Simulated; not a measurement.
# Se2CrCu, PBE: a self-consistent calculation at fixed positions

Program: an electronic-structure code (development build), plane waves with its own PAW datasets. The cell is disordered. It was generated, and needn't be a real material.

## Input

Lengths are in Å, energies in eV and positions fractional. Keys for the starting density, mixing and convergence are left out.

```yaml
crystal:
  lattice:
    - [4.780728, 0.006508, -0.168875]
    - [-0.308502, 4.097022, -0.473104]
    - [-0.532538, -1.129349, 4.266882]
  atoms:
    - { symbol: Se, position: [0.534709, 0.641574, 0.763918] }
    - { symbol: Se, position: [0.130263, 0.753511, 0.09909] }
    - { symbol: Cr, position: [0.952041, 0.076347, 0.666165] }
    - { symbol: Cu, position: [0.661521, 0.309746, 0.185698] }
kpoints:
  mp_grid: { grid: [4, 5, 5], shift: [0.0, 0.5, 0.5] }
magnetization:
  spin_polarized: false
scf:
  occupations: { method: fermi_dirac }
  lower_state_search: "off"
hamiltonian:
  pseudopotentials: { kind: paw }
  xc: pbe
basis:
  ecutwfc: 420
```

## Result

- Free energy: -20938.1644 eV per cell, -5234.5411 eV per atom (its zero depends on the PAW datasets)
- Energy extrapolated to zero smearing: -20938.0286 eV per cell
- Valence electrons: 65
- k-points at the start of the run: 51
- Spin: not polarised

Electrons near each atom are the smooth valence density's integral over a sphere (radii in Å: Se 1.40, Cr 1.40, Cu 1.40). The spheres may overlap, only waves up to 11 Å⁻¹ are summed, and the values aren't ionic charges.

| Atom | Electrons |
|---|---|
| Se 1 | 14.91 |
| Se 2 | 14.93 |
| Cr 3 | 12.84 |
| Cu 4 | 18.26 |

Long-wave Fourier components of the smooth valence density, as its integral over the cell times exp(-iG·r), in electrons:

| h k l | d, Å | Re | Im |
|---|---|---|---|
| 1 0 0 | 4.684 | -1.71 | 10.9 |
| 0 0 1 | 4.084 | 12.3 | -0.23 |
| 0 1 0 | 3.836 | -3.88 | 2.23 |
| 0 1 -1 | 3.516 | 4.22 | 1.65 |
| 1 0 -1 | 3.419 | -4.33 | -2.80 |
| 1 -1 0 | 3.183 | -1.30 | -6.00 |
| 1 1 -1 | 2.871 | -9.34 | 11.7 |
| 1 0 1 | 2.823 | -0.23 | -2.62 |
| 1 1 0 | 2.791 | 34.9 | -1.37 |
| 1 -1 1 | 2.757 | -37.8 | 12.5 |
| 0 1 1 | 2.391 | -15.4 | 9.63 |
| 2 0 0 | 2.342 | 8.31 | -19.8 |
| 1 -1 -1 | 2.321 | 12.9 | -33.6 |
| 2 0 -1 | 2.223 | 10.2 | -32.2 |

This state isn't known to be the ground state.
